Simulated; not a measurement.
# CrCl2Li, HSE06: a self-consistent calculation at fixed positions

Program: an electronic-structure code (development build), plane waves with its own PAW datasets. The cell is a known structure type with other elements put in, at an estimated volume. It was generated, and needn't be a real material.

## Input

Lengths are in Å, energies in eV and positions fractional. Keys for the starting density, mixing and convergence are left out.

```yaml
crystal:
  lattice:
    - [1.808894, 3.133092, 0.0]
    - [-1.808894, 3.133092, 0.0]
    - [0.0, 0.0, 6.301817]
  atoms:
    - { symbol: Cr, position: [0.0, 0.0, 0.0] }
    - { symbol: Cl, position: [0.3333, 0.3334, 0.2247] }
    - { symbol: Cl, position: [0.6667, 0.6666, 0.7753] }
    - { symbol: Li, position: [0.0, 0.0, 0.5] }
kpoints:
  mp_grid: { grid: [4, 4, 2], shift: [0, 0, 0] }
magnetization:
  spin_polarized: false
scf:
  occupations: { method: methfessel_paxton, width: 0.1242 }
hamiltonian:
  pseudopotentials: { kind: paw }
  xc: hse06
basis:
  ecutwfc: 420
```

## Result

The hybrid ran on the mesh above. Its free energy and density were then corrected to a 6×6×3 mesh, by adding the change that a PBE run showed between the two meshes.

- Free energy: -5742.9147 eV per cell, -1435.7287 eV per atom (its zero depends on the PAW datasets)
- Valence electrons: 31
- k-points at the start of the run: 14
- Spin: not polarised

Electrons near each atom are the smooth valence density's integral over a sphere (radii in Å: Cr 1.40, Cl 1.28, Li 1.40). The spheres may overlap, only waves up to 11 Å⁻¹ are summed, and the values aren't ionic charges.

| Atom | Electrons |
|---|---|
| Cr 1 | 13.19 |
| Cl 2 | 6.31 |
| Cl 3 | 6.31 |
| Li 4 | 2.45 |

Long-wave Fourier components of the smooth valence density, as its integral over the cell times exp(-iG·r), in electrons:

| h k l | d, Å | Re | Im |
|---|---|---|---|
| 0 0 1 | 6.302 | 12.1 | 0.00 |
| 0 0 2 | 3.151 | 4.38 | 0.00 |
| 0 1 0 | 3.133 | 7.87 | 0.00 |
| 1 0 0 | 3.133 | 7.87 | 0.00 |
| 1 1 0 | 3.133 | 7.87 | 0.00 |
| 0 1 1 | 2.805 | 1.44 | 0.00 |
| 0 1 -1 | 2.805 | 12.2 | 0.00 |
| 1 0 1 | 2.805 | 1.40 | 0.00 |
| 1 0 -1 | 2.805 | 12.2 | 0.00 |
| 1 1 1 | 2.805 | 12.2 | 0.00 |
| 1 1 -1 | 2.805 | 1.40 | 0.00 |
| 0 1 2 | 2.222 | 9.94 | 0.00 |
| 0 1 -2 | 2.222 | 11.7 | 0.00 |
| 1 0 2 | 2.222 | 9.84 | 0.00 |

A later search on this cell and these settings reached a state 16 meV per atom lower, so the state above isn't the ground state.
